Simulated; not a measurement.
# Cl6V2, revPBE +U with spin-orbit coupling: a self-consistent calculation at fixed positions

Program: an electronic-structure code (development build), plane waves with its own PAW datasets. The cell is a known structure type with other elements put in, at an estimated volume. It was generated, and needn't be a real material.

## Input

Lengths are in Å, energies in eV and positions fractional. Keys for the starting density, mixing and convergence are left out.

```yaml
crystal:
  lattice:
    - [6.213475, 0.0, 0.0]
    - [-3.106737, 5.381032, 0.0]
    - [0.0, 0.0, 5.734657]
  atoms:
    - { symbol: Cl, position: [0.31, 0.0, 0.25] }
    - { symbol: Cl, position: [0.31, 0.31, 0.75] }
    - { symbol: Cl, position: [0.0, 0.31, 0.25] }
    - { symbol: Cl, position: [0.69, 0.0, 0.75] }
    - { symbol: Cl, position: [0.69, 0.69, 0.25] }
    - { symbol: Cl, position: [0.0, 0.69, 0.75] }
    - { symbol: V, position: [0.0, 0.0, 0.0], spin: 2, spin_axis: [-0.55704, 0.45011, -0.69793] }
    - { symbol: V, position: [0.0, 0.0, 0.5], spin: 2, spin_axis: [-0.55704, 0.45011, -0.69793] }
kpoints:
  mp_grid: { grid: [4, 4, 3], shift: [0.0, 0.0, 0.0] }
magnetization:
  noncollinear: true
  spin_orbit: true
scf:
  occupations: { method: fermi_dirac }
hamiltonian:
  pseudopotentials: { kind: paw_fr }
  xc: revpbe
  hubbard:
    projectors: all-electron-ortho-atomic
    sites: [{ species: V, l: d, u: 3.47, j: 0.47 }]
basis:
  ecutwfc: 420
```

## Result

- Free energy: -12330.8069 eV per cell, -1541.3509 eV per atom (its zero depends on the PAW datasets)
- Energy extrapolated to zero smearing: -12330.8068 eV per cell
- Valence electrons: 68
- k-points at the start of the run: 26
- Spin: spinor wavefunctions
- Total spin moment of the cell: about (0.0, 0.0, -0.1) μB

Electrons near each atom are the smooth valence density's integral over a sphere (radii in Å: Cl 1.28, V 1.40). The spheres may overlap, only waves up to 11 Å⁻¹ are summed, and the values aren't ionic charges. The spin moments are the program's own, under a smooth weight round each atom that overlaps its neighbours', so an atom can show some of a neighbour's spin and they needn't add up to the total.

| Atom | Electrons | Spin moment (x, y, z), μB |
|---|---|---|
| Cl 1 | 6.27 | 0.00, 0.00, 0.00 |
| Cl 2 | 6.26 | 0.00, 0.00, 0.00 |
| Cl 3 | 6.26 | 0.00, 0.00, 0.00 |
| Cl 4 | 6.27 | 0.00, 0.00, 0.00 |
| Cl 5 | 6.26 | 0.00, 0.00, 0.00 |
| Cl 6 | 6.26 | 0.00, 0.00, 0.00 |
| V 7 | 12.10 | -1.61, 0.01, -0.04 |
| V 8 | 12.10 | 1.61, 0.00, -0.05 |

Eigenvalues of the Hubbard occupation matrices (spin and orbital together):

- V 7 3d: 0.06 0.08 0.10 0.12 0.24 0.25 0.28 0.30 0.97 0.99
- V 8 3d: 0.06 0.08 0.10 0.12 0.24 0.25 0.28 0.30 0.97 0.99

Long-wave Fourier components of the smooth valence density, as the integral over the cell of the density times exp(-iG·r), in electrons:

| h k l | d, Å | Re | Im |
|---|---|---|---|
| 0 1 0 | 5.381 | 24.7 | 0.00 |
| 1 0 0 | 5.381 | 24.7 | 0.00 |
| 1 -1 0 | 5.381 | 24.7 | 0.00 |
| 1 0 1 | 3.924 | -0.07 | 0.00 |
| 1 0 -1 | 3.924 | 0.07 | 0.00 |
| 1 -1 1 | 3.924 | -0.07 | 0.00 |
| 1 -1 -1 | 3.924 | 0.07 | 0.00 |
| 1 1 0 | 3.107 | 6.18 | 0.00 |
| 1 -2 0 | 3.107 | 6.18 | 0.00 |
| 2 -1 0 | 3.107 | 6.22 | 0.00 |
| 0 0 2 | 2.867 | -3.97 | 0.00 |
| 1 1 1 | 2.732 | -15.4 | 0.00 |
| 1 1 -1 | 2.732 | 15.4 | 0.00 |
| 1 -2 1 | 2.732 | -15.4 | 0.00 |

This state isn't known to be the ground state.
